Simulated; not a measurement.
# Zn2Hg2Ba2, r2SCAN: a self-consistent calculation at fixed positions

Program: an electronic-structure code (development build), plane waves with its own PAW datasets. The cell is a known structure type with other elements put in, at an estimated volume. It was generated, and needn't be a real material.

## Input

Lengths are in Å, energies in eV and positions fractional. Keys for the starting density, mixing and convergence are left out.

```yaml
crystal:
  lattice:
    - [4.678004, 0.0, 0.0]
    - [-2.339002, 4.051272, 0.0]
    - [0.0, 0.0, 9.472934]
  atoms:
    - { symbol: Zn, position: [0.3333, 0.6667, 0.75] }
    - { symbol: Zn, position: [0.6666, 0.3333, 0.25] }
    - { symbol: Hg, position: [0.3333, 0.6667, 0.25] }
    - { symbol: Hg, position: [0.6666, 0.3333, 0.75] }
    - { symbol: Ba, position: [0.0, 0.0, 0.0] }
    - { symbol: Ba, position: [0.0, 0.0, 0.5] }
kpoints:
  mp_grid: { grid: [5, 5, 2], shift: [0.0, 0.0, 0.5] }
magnetization:
  spin_polarized: false
scf:
  occupations: { method: fermi_dirac, width: 0.0336 }
  lower_state_search: "off"
hamiltonian:
  pseudopotentials: { kind: paw }
  xc: r2scan
basis:
  ecutwfc: 500
```

## Result

- Free energy: -46238.2863 eV per cell, -7706.3811 eV per atom (its zero depends on the PAW datasets)
- Energy extrapolated to zero smearing: -46238.2711 eV per cell
- Valence electrons: 84
- k-points at the start of the run: 9
- Spin: not polarised

Electrons near each atom are the smooth valence density's integral over a sphere (radii in Å: Zn 1.40, Hg 1.40, Ba 1.40). The spheres may overlap, only waves up to 11 Å⁻¹ are summed, and the values aren't ionic charges.

| Atom | Electrons |
|---|---|
| Zn 1 | 11.21 |
| Zn 2 | 11.21 |
| Hg 3 | 18.70 |
| Hg 4 | 18.70 |
| Ba 5 | 7.35 |
| Ba 6 | 7.35 |

Long-wave Fourier components of the smooth valence density, as its integral over the cell times exp(-iG·r), in electrons:

| h k l | d, Å | Re | Im |
|---|---|---|---|
| 0 0 2 | 4.737 | -41.2 | 0.00 |
| 0 1 0 | 4.051 | -14.5 | 0.00 |
| 1 0 0 | 4.051 | -14.5 | -0.01 |
| 1 -1 0 | 4.051 | -14.5 | -0.01 |
| 0 1 1 | 3.725 | 9.00 | 0.00 |
| 0 1 -1 | 3.725 | -9.00 | 0.00 |
| 1 0 1 | 3.725 | -9.00 | 0.00 |
| 1 0 -1 | 3.725 | 9.00 | 0.00 |
| 1 -1 1 | 3.725 | 9.00 | 0.00 |
| 1 -1 -1 | 3.725 | -9.00 | 0.00 |
| 0 1 2 | 3.079 | 28.4 | 0.00 |
| 0 1 -2 | 3.079 | 28.4 | 0.00 |
| 1 0 2 | 3.079 | 28.4 | 0.01 |
| 1 0 -2 | 3.079 | 28.4 | 0.01 |

This state isn't known to be the ground state.
